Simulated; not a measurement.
# Ti2Co4O8, PBE +U: a self-consistent calculation at fixed positions

Program: an electronic-structure code (development build), plane waves with its own PAW datasets. The cell is a known structure type with other elements put in, at an estimated volume. It was generated, and needn't be a real material.

## Input

Lengths are in Å, energies in eV and positions fractional. Keys for the starting density, mixing and convergence are left out.

```yaml
crystal:
  lattice:
    - [0.0, 4.25462534, 4.25462534]
    - [4.25462534, 0.0, 4.25462534]
    - [4.25462534, 4.25462534, 0.0]
  atoms:
    - { symbol: Ti, position: [0.125, 0.125, 0.125], spin: 1.0 }
    - { symbol: Ti, position: [0.875, 0.875, 0.875], spin: 1.0 }
    - { symbol: Co, position: [0.5, 0.5, 0.5], spin: 3.0 }
    - { symbol: Co, position: [0.0, 0.5, 0.5], spin: 3.0 }
    - { symbol: Co, position: [0.5, 0.5, 0.0], spin: 3.0 }
    - { symbol: Co, position: [0.5, 0.0, 0.5], spin: 3.0 }
    - { symbol: O, position: [0.2602, 0.2602, 0.2602] }
    - { symbol: O, position: [0.2806, 0.7398, 0.7398] }
    - { symbol: O, position: [0.2602, 0.2602, 0.7194] }
    - { symbol: O, position: [0.7398, 0.2806, 0.7398] }
    - { symbol: O, position: [0.7194, 0.2602, 0.2602] }
    - { symbol: O, position: [0.7398, 0.7398, 0.7398] }
    - { symbol: O, position: [0.2602, 0.7194, 0.2602] }
    - { symbol: O, position: [0.7398, 0.7398, 0.2806] }
kpoints:
  mp_grid: { grid: [4, 4, 4], shift: [0.0, 0.0, 0.0] }
magnetization:
  spin_polarized: true
scf:
  occupations: { method: fermi_dirac }
hamiltonian:
  pseudopotentials: { kind: paw }
  xc: pbe
  hubbard:
    projectors: all-electron-ortho-atomic
    sites:
      - { species: Co, l: d, u_eff: 5.7 }
      - { species: Ti, l: d, u_eff: 3.43 }
basis:
  ecutwfc: 420
```

## Result

- Free energy: -30034.1888 eV per cell, -2145.2992 eV per atom (its zero depends on the PAW datasets)
- Energy extrapolated to zero smearing: -30034.1887 eV per cell
- Valence electrons: 140
- k-points at the start of the run: 36 (the crystal's symmetry wasn't imposed)
- Spin: collinear
- Total spin moment of the cell: about 12.0 μB

Electrons near each atom are the smooth valence density's integral over a sphere (radii in Å: Ti 1.40, Co 1.39, O 0.95). The spheres may overlap, only waves up to 11 Å⁻¹ are summed, and the values aren't ionic charges. The spin moments are the program's own, from other spheres that don't overlap.

| Atom | Electrons | Spin moment, μB |
|---|---|---|
| Ti 1 | 11.11 | 0.21 |
| Ti 2 | 11.11 | 0.21 |
| Co 3 | 16.74 | 2.56 |
| Co 4 | 16.74 | 2.56 |
| Co 5 | 16.75 | 2.56 |
| Co 6 | 16.73 | 2.56 |
| O 7 | 5.73 | 0.04 |
| O 8 | 5.73 | 0.04 |
| O 9 | 5.73 | 0.03 |
| O 10 | 5.73 | 0.04 |
| O 11 | 5.73 | 0.04 |
| O 12 | 5.73 | 0.04 |
| O 13 | 5.73 | 0.04 |
| O 14 | 5.73 | 0.03 |

Long-wave Fourier components of the smooth valence density, as its integral over the cell times exp(-iG·r), in electrons:

| h k l | d, Å | Re | Im |
|---|---|---|---|
| 0 0 1 | 4.913 | -20.6 | 0.00 |
| 0 1 0 | 4.913 | -20.5 | 0.00 |
| 1 0 0 | 4.913 | -20.5 | 0.00 |
| 1 1 1 | 4.913 | 20.5 | 0.00 |
| 1 1 0 | 4.255 | -0.02 | 0.00 |
| 0 1 -1 | 3.009 | 14.8 | 0.00 |
| 1 0 -1 | 3.009 | 14.8 | 0.00 |
| 1 1 2 | 3.009 | -14.7 | 0.00 |
| 1 2 1 | 3.009 | -14.8 | 0.00 |
| 1 -1 0 | 3.009 | 14.7 | 0.00 |
| 2 1 1 | 3.009 | -14.8 | 0.00 |
| 0 1 2 | 2.566 | -30.9 | 0.00 |
| 0 2 1 | 2.566 | -30.7 | 0.00 |
| 1 0 2 | 2.566 | -30.8 | 0.00 |

This state isn't known to be the ground state.
